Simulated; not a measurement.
# Pt2H8K4, a composed functional: a self-consistent calculation at fixed positions

Program: an electronic-structure code (development build), plane waves with its own PAW datasets. The cell is strained, with displaced atoms. It was generated, and needn't be a real material.

## Input

Lengths are in Å, energies in eV and positions fractional. Keys for the starting density, mixing and convergence are left out.

```yaml
crystal:
  lattice:
    - [5.618942, 0.024092, 0.013296]
    - [0.024092, 5.639181, -0.019021]
    - [0.019258, -0.02755, 8.111664]
  atoms:
    - { symbol: Pt, position: [0.004896, 0.018816, 0.987403] }
    - { symbol: Pt, position: [0.494685, 0.506413, 0.485958] }
    - { symbol: H, position: [0.174453, 0.206448, 0.014658] }
    - { symbol: H, position: [0.32235, 0.706938, 0.48646] }
    - { symbol: H, position: [0.852333, 0.813274, 0.986572] }
    - { symbol: H, position: [0.686257, 0.310265, 0.508857] }
    - { symbol: H, position: [0.984457, 0.998534, 0.19286] }
    - { symbol: H, position: [0.488059, 0.508404, 0.718099] }
    - { symbol: H, position: [0.4973, 0.455808, 0.307291] }
    - { symbol: H, position: [0.994863, 0.995925, 0.823509] }
    - { symbol: K, position: [0.99756, 0.519184, 0.257763] }
    - { symbol: K, position: [0.967732, 0.498605, 0.73665] }
    - { symbol: K, position: [0.472456, 0.007107, 0.25332] }
    - { symbol: K, position: [0.514112, 0.990262, 0.753802] }
kpoints:
  mp_grid: { grid: [3, 3, 3], shift: [0.5, 0.5, 0.5] }
magnetization:
  spin_polarized: false
scf:
  occupations: { method: fermi_dirac }
  lower_state_search: "off"
hamiltonian:
  pseudopotentials: { kind: paw }
  xc: { exchange: r2scan, correlation: pbe }
basis:
  ecutwfc: 500
```

## Result

- Free energy: -31371.7417 eV per cell, -2240.8387 eV per atom (its zero depends on the PAW datasets)
- Energy extrapolated to zero smearing: -31371.7417 eV per cell
- Valence electrons: 80
- k-points at the start of the run: 14
- Spin: not polarised

Electrons near each atom are the smooth valence density's integral over a sphere (radii in Å: Pt 1.40, H 0.66, K 1.40). The spheres may overlap, only waves up to 11 Å⁻¹ are summed, and the values aren't ionic charges.

| Atom | Electrons |
|---|---|
| Pt 1 | 18.00 |
| Pt 2 | 17.64 |
| H 3 | 0.88 |
| H 4 | 0.85 |
| H 5 | 0.88 |
| H 6 | 0.79 |
| H 7 | 0.71 |
| H 8 | 0.64 |
| H 9 | 0.84 |
| H 10 | 1.03 |
| K 11 | 7.83 |
| K 12 | 7.84 |
| K 13 | 7.84 |
| K 14 | 7.83 |

Long-wave Fourier components of the smooth valence density, as its integral over the cell times exp(-iG·r), in electrons:

| h k l | d, Å | Re | Im |
|---|---|---|---|
| 0 0 1 | 8.111 | -0.74 | -0.19 |
| 0 1 0 | 5.639 | -0.01 | -0.49 |
| 1 0 0 | 5.619 | 0.23 | -0.10 |
| 0 1 -1 | 4.645 | 32.1 | -4.54 |
| 1 0 1 | 4.629 | 27.9 | 1.98 |
| 0 1 1 | 4.615 | 32.1 | -0.09 |
| 1 0 -1 | 4.609 | 34.1 | -2.20 |
| 0 0 2 | 4.056 | 2.44 | 5.23 |
| 1 1 0 | 3.997 | 6.19 | -2.98 |
| 1 -1 0 | 3.963 | 6.17 | -0.32 |
| 1 1 -1 | 3.588 | -3.16 | -1.38 |
| 1 1 1 | 3.584 | -0.76 | -1.46 |
| 1 -1 1 | 3.572 | 1.99 | 0.38 |
| 1 -1 -1 | 3.550 | 5.77 | 0.50 |

This state isn't known to be the ground state.
